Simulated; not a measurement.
# Gd4Be2Ge4C2, a composed functional: a self-consistent calculation at fixed positions

Program: an electronic-structure code (development build), plane waves with its own PAW datasets. The cell is a known structure type with other elements put in, at an estimated volume. It was generated, and needn't be a real material.

## Input

Lengths are in Å, energies in eV and positions fractional. Keys for the starting density, mixing and convergence are left out.

```yaml
crystal:
  lattice:
    - [6.903652, 0.0, 0.0]
    - [0.0, 6.903652, 0.0]
    - [0.0, 0.0, 4.147422]
  atoms:
    - { symbol: Gd, position: [0.17667, 0.67667, 0.5] }
    - { symbol: Gd, position: [0.32333, 0.17667, 0.5] }
    - { symbol: Gd, position: [0.82333, 0.32333, 0.5] }
    - { symbol: Gd, position: [0.67667, 0.82333, 0.5] }
    - { symbol: Be, position: [0.0, 0.0, 0.0] }
    - { symbol: Be, position: [0.5, 0.5, 0.0] }
    - { symbol: Ge, position: [0.37504, 0.87504, 0.0] }
    - { symbol: Ge, position: [0.12496, 0.37504, 0.0] }
    - { symbol: Ge, position: [0.62496, 0.12496, 0.0] }
    - { symbol: Ge, position: [0.87504, 0.62496, 0.0] }
    - { symbol: C, position: [0.0, 0.0, 0.5] }
    - { symbol: C, position: [0.5, 0.5, 0.5] }
kpoints:
  mp_grid: { grid: [3, 3, 4], shift: [0.5, 0.5, 0.0] }
magnetization:
  spin_polarized: false
scf:
  occupations: { method: cold, width: 0.0165 }
  lower_state_search: "off"
hamiltonian:
  pseudopotentials: { kind: paw }
  xc: { exchange: { pbe: 0.27, b88: 0.73 }, correlation: lyp }
basis:
  ecutwfc: 420
```

## Result

- Free energy: -55254.2993 eV per cell, -4604.5249 eV per atom (its zero depends on the PAW datasets)
- Energy extrapolated to zero smearing: -55254.3001 eV per cell
- Valence electrons: 140
- k-points at the start of the run: 9
- Spin: not polarised

Electrons near each atom are the smooth valence density's integral over a sphere (radii in Å: Gd 1.40, Be 1.31, Ge 1.40, C 1.06). The spheres may overlap, only waves up to 11 Å⁻¹ are summed, and the values aren't ionic charges.

| Atom | Electrons |
|---|---|
| Gd 1 | 16.03 |
| Gd 2 | 16.03 |
| Gd 3 | 16.03 |
| Gd 4 | 16.03 |
| Be 5 | 1.71 |
| Be 6 | 1.71 |
| Ge 7 | 13.20 |
| Ge 8 | 13.20 |
| Ge 9 | 13.20 |
| Ge 10 | 13.20 |
| C 11 | 3.62 |
| C 12 | 3.62 |

Long-wave Fourier components of the smooth valence density, as its integral over the cell times exp(-iG·r), in electrons:

| h k l | d, Å | Re | Im |
|---|---|---|---|
| 1 1 0 | 4.882 | -26.1 | 0.00 |
| 1 -1 0 | 4.882 | -26.1 | 0.00 |
| 0 0 1 | 4.147 | -11.9 | 0.00 |
| 0 2 0 | 3.452 | -21.4 | 0.00 |
| 2 0 0 | 3.452 | -21.4 | 0.00 |
| 1 1 1 | 3.161 | -15.2 | 0.00 |
| 1 1 -1 | 3.161 | -15.2 | 0.00 |
| 1 -1 1 | 3.161 | -15.2 | 0.00 |
| 1 -1 -1 | 3.161 | -15.2 | 0.00 |
| 1 2 0 | 3.087 | -2.68 | 0.00 |
| 1 -2 0 | 3.087 | 2.68 | 0.00 |
| 2 1 0 | 3.087 | 2.68 | 0.00 |
| 2 -1 0 | 3.087 | -2.68 | 0.00 |
| 0 2 1 | 2.653 | 19.2 | 0.00 |

A later search on this cell and these settings reached a state 29 meV per atom lower, so the state above isn't the ground state.
